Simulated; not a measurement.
# Hf2Au, a composed functional: a self-consistent calculation at fixed positions

Program: an electronic-structure code (development build), plane waves with its own PAW datasets. The cell matches entry 1510176 of the Crystallography Open Database, at 1.047 times its volume per atom.

## Input

Lengths are in Å, energies in eV and positions fractional. Keys for the starting density, mixing and convergence are left out.

```yaml
crystal:
  lattice:
    - [0.0, 3.28079, 0.0]
    - [3.28079, 0.0, 0.0]
    - [1.640395, 1.640395, -5.892455]
  atoms:
    - { symbol: Hf, position: [0.34, 0.34, 0.32] }
    - { symbol: Hf, position: [0.66, 0.66, 0.68] }
    - { symbol: Au, position: [0.0, 0.0, 0.0] }
kpoints:
  mp_grid: { grid: [4, 4, 2], shift: [0, 0, 0] }
magnetization:
  spin_polarized: false
scf:
  occupations: { method: fermi_dirac }
hamiltonian:
  pseudopotentials: { kind: paw }
  xc:
    exchange: pbe
    correlation: pbe
    exx: [{ coeff: 0.172, omega: 0.477 }, { coeff: 0.094 }]
basis:
  ecutwfc: 420
```

## Result

The hybrid ran on the mesh above. Its free energy and density were then corrected to a 6×6×3 mesh, by adding the change that a PBE run showed between the two meshes.

- Free energy: -44592.8352 eV per cell, -14864.2784 eV per atom (its zero depends on the PAW datasets)
- Valence electrons: 71
- k-points at the start of the run: 14
- Spin: not polarised

Electrons near each atom are the smooth valence density's integral over a sphere (radii in Å: Hf 1.40, Au 1.40). The spheres may overlap, only waves up to 11 Å⁻¹ are summed, and the values aren't ionic charges.

| Atom | Electrons |
|---|---|
| Hf 1 | 23.85 |
| Hf 2 | 23.85 |
| Au 3 | 17.97 |

Long-wave Fourier components of the smooth valence density, as its integral over the cell times exp(-iG·r), in electrons:

| h k l | d, Å | Re | Im |
|---|---|---|---|
| 0 0 1 | 5.893 | -3.07 | 0.00 |
| 0 1 0 | 3.161 | -6.89 | 0.00 |
| 0 1 1 | 3.161 | -6.89 | 0.00 |
| 1 0 0 | 3.161 | -6.89 | 0.00 |
| 1 0 1 | 3.161 | -6.89 | 0.00 |
| 0 0 2 | 2.946 | -10.1 | 0.00 |
| 0 1 2 | 2.518 | 39.9 | 0.00 |
| 0 1 -1 | 2.518 | 39.9 | 0.00 |
| 1 0 2 | 2.518 | 39.9 | 0.00 |
| 1 0 -1 | 2.518 | 39.9 | 0.00 |
| 1 1 1 | 2.320 | 37.1 | 0.00 |
| 1 -1 0 | 2.320 | 37.0 | 0.00 |
| 1 1 0 | 2.159 | -3.24 | 0.00 |
| 1 1 2 | 2.159 | -3.24 | 0.00 |

This state isn't known to be the ground state.
